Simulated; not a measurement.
# Mn2VGa, PBE: a self-consistent calculation at fixed positions

Program: an electronic-structure code (development build), plane waves with its own PAW datasets. The cell is strained, with displaced atoms. It was generated, and needn't be a real material.

## Input

Lengths are in Å, energies in eV and positions fractional. Keys for the starting density, mixing and convergence are left out.

```yaml
crystal:
  lattice:
    - [0.000203, 2.865537, 2.897159]
    - [2.961879, -0.095295, 2.992658]
    - [2.95467, 2.953828, -0.088087]
  atoms:
    - { symbol: Mn, position: [0.284532, 0.174353, 0.229805] }
    - { symbol: Mn, position: [0.758733, 0.705693, 0.738713] }
    - { symbol: V, position: [0.434139, 0.533758, 0.523289] }
    - { symbol: Ga, position: [0.962447, 0.997955, 0.026561] }
kpoints:
  mp_grid: { grid: [5, 5, 5], shift: [0.0, 0.5, 0.0] }
magnetization:
  spin_polarized: false
scf:
  occupations: { method: fermi_dirac, width: 0.0192 }
  lower_state_search: "off"
hamiltonian:
  pseudopotentials: { kind: paw }
  xc: pbe
basis:
  ecutwfc: 420
```

## Result

- Free energy: -14492.7048 eV per cell, -3623.1762 eV per atom (its zero depends on the PAW datasets)
- Energy extrapolated to zero smearing: -14492.7012 eV per cell
- Valence electrons: 56
- k-points at the start of the run: 63
- Spin: not polarised

Electrons near each atom are the smooth valence density's integral over a sphere (radii in Å: Mn 1.40, V 1.40, Ga 1.40). The spheres may overlap, only waves up to 11 Å⁻¹ are summed, and the values aren't ionic charges.

| Atom | Electrons |
|---|---|
| Mn 1 | 14.87 |
| Mn 2 | 14.85 |
| V 3 | 12.54 |
| Ga 4 | 12.58 |

Long-wave Fourier components of the smooth valence density, as the integral over the cell of the density times exp(-iG·r), in electrons:

| h k l | d, Å | Re | Im |
|---|---|---|---|
| 0 1 0 | 3.502 | 2.91 | 2.95 |
| 0 0 1 | 3.491 | 1.20 | -0.22 |
| 1 1 1 | 3.356 | -0.35 | -0.03 |
| 1 0 0 | 3.356 | -0.67 | -1.15 |
| 1 1 0 | 2.985 | -3.26 | -1.07 |
| 0 1 1 | 2.958 | -1.58 | -13.8 |
| 1 0 1 | 2.953 | -3.67 | 3.62 |
| 0 1 -1 | 2.167 | 28.9 | 5.33 |
| 1 2 1 | 2.104 | 24.8 | 9.93 |
| 1 0 -1 | 2.099 | 26.8 | 2.36 |
| 1 -1 0 | 2.092 | 25.1 | -2.45 |
| 1 1 2 | 2.088 | 27.1 | 5.45 |
| 2 1 1 | 2.037 | 26.6 | 7.85 |
| 1 2 0 | 1.829 | -0.08 | 0.76 |

This state isn't known to be the ground state. Spin polarisation was switched off, and a magnetic state may lie much lower.
